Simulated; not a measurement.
# Yb3AuIn3Ga2, a composed functional: a self-consistent calculation at fixed positions

Program: an electronic-structure code (development build), plane waves with its own PAW datasets. The cell is a slab in vacuum. It was generated, and needn't be a real material.

## Input

Lengths are in Å, energies in eV and positions fractional. Keys for the starting density, mixing and convergence are left out.

```yaml
crystal:
  lattice:
    - [7.444927, 0.0, 0.0]
    - [-3.855867, 11.420842, 0.0]
    - [0.0, 0.0, 10.541829]
  atoms:
    - { symbol: Yb, position: [0.345282, 0.82383, 0.19843] }
    - { symbol: Yb, position: [0.388794, 0.270578, 0.192328] }
    - { symbol: Yb, position: [0.926799, 0.279064, 0.093063] }
    - { symbol: Au, position: [0.859045, 0.780174, 0.16964] }
    - { symbol: In, position: [0.713451, 0.94156, 0.027829] }
    - { symbol: In, position: [0.162601, 0.033774, 0.144389] }
    - { symbol: In, position: [0.940488, 0.538519, 0.144664] }
    - { symbol: Ga, position: [0.270339, 0.514669, 0.094964] }
    - { symbol: Ga, position: [0.503157, 0.060658, 0.197933] }
kpoints:
  mp_grid: { grid: [3, 2, 1], shift: [0.5, 0.0, 0.0] }
magnetization:
  spin_polarized: false
scf:
  occupations: { method: fermi_dirac }
  lower_state_search: "off"
hamiltonian:
  pseudopotentials: { kind: paw }
  xc: { exchange: { b88: 0.86, rpw86: 0.14 }, correlation: vwn5 }
basis:
  ecutwfc: 420
```

## Result

- Free energy: -79732.1849 eV per cell, -8859.1317 eV per atom (its zero depends on the PAW datasets)
- Energy extrapolated to zero smearing: -79731.9917 eV per cell
- Valence electrons: 156
- k-points at the start of the run: 4
- Spin: not polarised

Electrons near each atom are the smooth valence density's integral over a sphere (radii in Å: Yb 1.40, Au 1.40, In 1.40, Ga 1.40). The spheres may overlap, only waves up to 11 Å⁻¹ are summed, and the values aren't ionic charges.

| Atom | Electrons |
|---|---|
| Yb 1 | 22.01 |
| Yb 2 | 22.02 |
| Yb 3 | 21.98 |
| Au 4 | 17.71 |
| In 5 | 11.36 |
| In 6 | 11.53 |
| In 7 | 11.41 |
| Ga 8 | 11.77 |
| Ga 9 | 12.05 |

Long-wave Fourier components of the smooth valence density, as its integral over the cell times exp(-iG·r), in electrons:

| h k l | d, Å | Re | Im |
|---|---|---|---|
| 0 1 0 | 11.421 | 17.5 | -5.58 |
| 0 0 1 | 10.542 | 85.2 | -112 |
| 0 1 1 | 7.746 | 3.43 | -20.8 |
| 0 1 -1 | 7.746 | 6.31 | 5.91 |
| 1 -1 0 | 7.103 | -14.1 | 1.47 |
| 1 0 0 | 7.054 | 2.19 | -15.0 |
| 1 -1 1 | 5.890 | -22.2 | 26.7 |
| 1 -1 -1 | 5.890 | 7.94 | 5.87 |
| 1 0 1 | 5.862 | -7.67 | 7.63 |
| 1 0 -1 | 5.862 | 35.0 | -5.06 |
| 0 2 0 | 5.710 | -20.0 | 23.1 |
| 1 -2 0 | 5.354 | -0.51 | -2.25 |
| 1 1 0 | 5.292 | -27.2 | 4.92 |
| 0 0 2 | 5.271 | -32.6 | -101 |

This state isn't known to be the ground state.
